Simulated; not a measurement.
# Sb3Li, PBE with spin-orbit coupling: a self-consistent calculation at fixed positions

Program: an electronic-structure code (development build), plane waves with its own PAW datasets. The cell is a known structure type with other elements put in, at an estimated volume, with no exact symmetry. It was generated, and needn't be a real material.

## Input

Lengths are in Å, energies in eV and positions fractional. Keys for the starting density, mixing and convergence are left out.

```yaml
crystal:
  lattice:
    - [-0.00713662, 3.59038947, 3.47223763]
    - [3.42818758, -0.00780222, 3.47290322]
    - [3.41222908, 3.57509755, 0.00815628]
  atoms:
    - { symbol: Sb, position: [0.00577, 0.002717, 0.004135] }
    - { symbol: Li, position: [0.500575, 0.522203, 0.49539] }
    - { symbol: Sb, position: [0.242547, 0.24547, 0.243723] }
    - { symbol: Sb, position: [0.761746, 0.752785, 0.734166] }
kpoints:
  mp_grid: { grid: [5, 5, 5], shift: [0.0, 0.5, 0.0] }
magnetization:
  noncollinear: true
  spin_orbit: true
scf:
  occupations: { method: fermi_dirac }
hamiltonian:
  pseudopotentials: { kind: paw_fr }
  xc: pbe
basis:
  ecutwfc: 420
```

## Result

- Free energy: -19664.6103 eV per cell, -4916.1526 eV per atom (its zero depends on the PAW datasets)
- Energy extrapolated to zero smearing: -19664.5762 eV per cell
- Valence electrons: 48
- k-points at the start of the run: 63
- Spin: spinor wavefunctions, with every site's spin moment under 0.01 μB

Electrons near each atom are the smooth valence density's integral over a sphere (radii in Å: Sb 1.40, Li 1.40). The spheres may overlap, only waves up to 11 Å⁻¹ are summed, and the values aren't ionic charges.

| Atom | Electrons |
|---|---|
| Sb 1 | 13.13 |
| Li 2 | 2.69 |
| Sb 3 | 13.14 |
| Sb 4 | 13.14 |

Long-wave Fourier components of the smooth valence density, as its integral over the cell times exp(-iG·r), in electrons:

| h k l | d, Å | Re | Im |
|---|---|---|---|
| 0 1 0 | 4.040 | 9.23 | 0.12 |
| 1 0 0 | 4.039 | 10.0 | -0.40 |
| 1 1 1 | 4.029 | 7.53 | -0.67 |
| 0 0 1 | 4.016 | 8.03 | -0.38 |
| 1 0 1 | 3.587 | -8.13 | -1.71 |
| 1 1 0 | 3.469 | -7.93 | -0.66 |
| 0 1 1 | 3.424 | -7.86 | -2.12 |
| 2 1 1 | 2.496 | 23.9 | -0.35 |
| 0 1 -1 | 2.491 | 23.9 | -1.16 |
| 1 -1 0 | 2.485 | 23.9 | -0.20 |
| 1 1 2 | 2.468 | 23.6 | 1.01 |
| 1 2 1 | 2.440 | 23.4 | -0.14 |
| 1 0 -1 | 2.433 | 23.4 | -1.33 |
| 2 0 1 | 2.151 | 3.66 | -0.71 |

This state isn't known to be the ground state.
